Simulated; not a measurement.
# F10K4Sb2, PBE: a self-consistent calculation at fixed positions

Program: an electronic-structure code (development build), plane waves with its own PAW datasets. The cell is strained, with displaced atoms. It was generated, and needn't be a real material.

## Input

Lengths are in Å, energies in eV and positions fractional. Keys for the starting density, mixing and convergence are left out.

```yaml
crystal:
  lattice:
    - [6.257458, 0.048876, 0.138614]
    - [3.075226, -6.828649, 0.077234]
    - [-0.144098, 0.007528, -6.473601]
  atoms:
    - { symbol: F, position: [0.350595, 0.789526, 0.030504] }
    - { symbol: F, position: [0.686297, 0.261682, 0.512487] }
    - { symbol: F, position: [0.109933, 0.215424, 0.001452] }
    - { symbol: F, position: [0.85471, 0.775469, 0.497569] }
    - { symbol: F, position: [0.633504, 0.220793, 0.953859] }
    - { symbol: F, position: [0.299696, 0.778381, 0.476684] }
    - { symbol: F, position: [0.850245, 0.772461, 0.073604] }
    - { symbol: F, position: [0.054667, 0.212627, 0.505721] }
    - { symbol: K, position: [0.558593, 0.864946, 0.756864] }
    - { symbol: K, position: [0.395636, 0.170554, 0.188868] }
    - { symbol: K, position: [0.253596, 0.522266, 0.706536] }
    - { symbol: K, position: [0.740079, 0.523663, 0.235689] }
    - { symbol: Sb, position: [0.978123, 0.177747, 0.741077] }
    - { symbol: Sb, position: [0.08986, 0.809608, 0.23994] }
    - { symbol: F, position: [0.733976, 0.483676, 0.73193] }
    - { symbol: F, position: [0.243391, 0.515769, 0.237464] }
kpoints:
  mp_grid: { grid: [3, 3, 3], shift: [0.5, 0.5, 0.0] }
magnetization:
  spin_polarized: false
scf:
  occupations: { method: fermi_dirac }
  lower_state_search: "off"
hamiltonian:
  pseudopotentials: { kind: paw }
  xc: pbe
basis:
  ecutwfc: 420
```

## Result

- Free energy: -27211.6653 eV per cell, -1700.7291 eV per atom (its zero depends on the PAW datasets)
- Energy extrapolated to zero smearing: -27211.6653 eV per cell
- Valence electrons: 136
- k-points at the start of the run: 14
- Spin: not polarised

Electrons near each atom are the smooth valence density's integral over a sphere (radii in Å: F 0.96, K 1.40, Sb 1.40). The spheres may overlap, only waves up to 11 Å⁻¹ are summed, and the values aren't ionic charges.

| Atom | Electrons |
|---|---|
| F 1 | 6.71 |
| F 2 | 6.70 |
| F 3 | 6.82 |
| F 4 | 6.68 |
| F 5 | 6.67 |
| F 6 | 6.77 |
| F 7 | 6.78 |
| F 8 | 6.93 |
| K 9 | 7.90 |
| K 10 | 8.10 |
| K 11 | 7.82 |
| K 12 | 7.84 |
| Sb 13 | 14.04 |
| Sb 14 | 13.47 |
| F 15 | 6.68 |
| F 16 | 6.73 |

Long-wave Fourier components of the smooth valence density, as the integral over the cell of the density times exp(-iG·r), in electrons:

| h k l | d, Å | Re | Im |
|---|---|---|---|
| 0 1 0 | 6.852 | -0.70 | 1.62 |
| 0 0 1 | 6.469 | 0.69 | -2.48 |
| 1 0 0 | 5.722 | 15.1 | -2.82 |
| 1 1 0 | 5.655 | 13.5 | -7.01 |
| 0 1 -1 | 4.711 | -14.4 | -3.40 |
| 0 1 1 | 4.697 | 23.6 | 0.51 |
| 1 0 -1 | 4.372 | 7.38 | -1.19 |
| 1 1 -1 | 4.348 | -28.5 | -0.19 |
| 1 0 1 | 4.205 | -21.4 | -5.77 |
| 1 1 1 | 4.173 | 11.5 | 3.13 |
| 1 -1 0 | 3.716 | -3.44 | -0.74 |
| 1 2 0 | 3.661 | -17.6 | -6.61 |
| 0 2 0 | 3.426 | -37.8 | -1.41 |
| 1 -1 -1 | 3.257 | 28.7 | -2.26 |

This state isn't known to be the ground state.
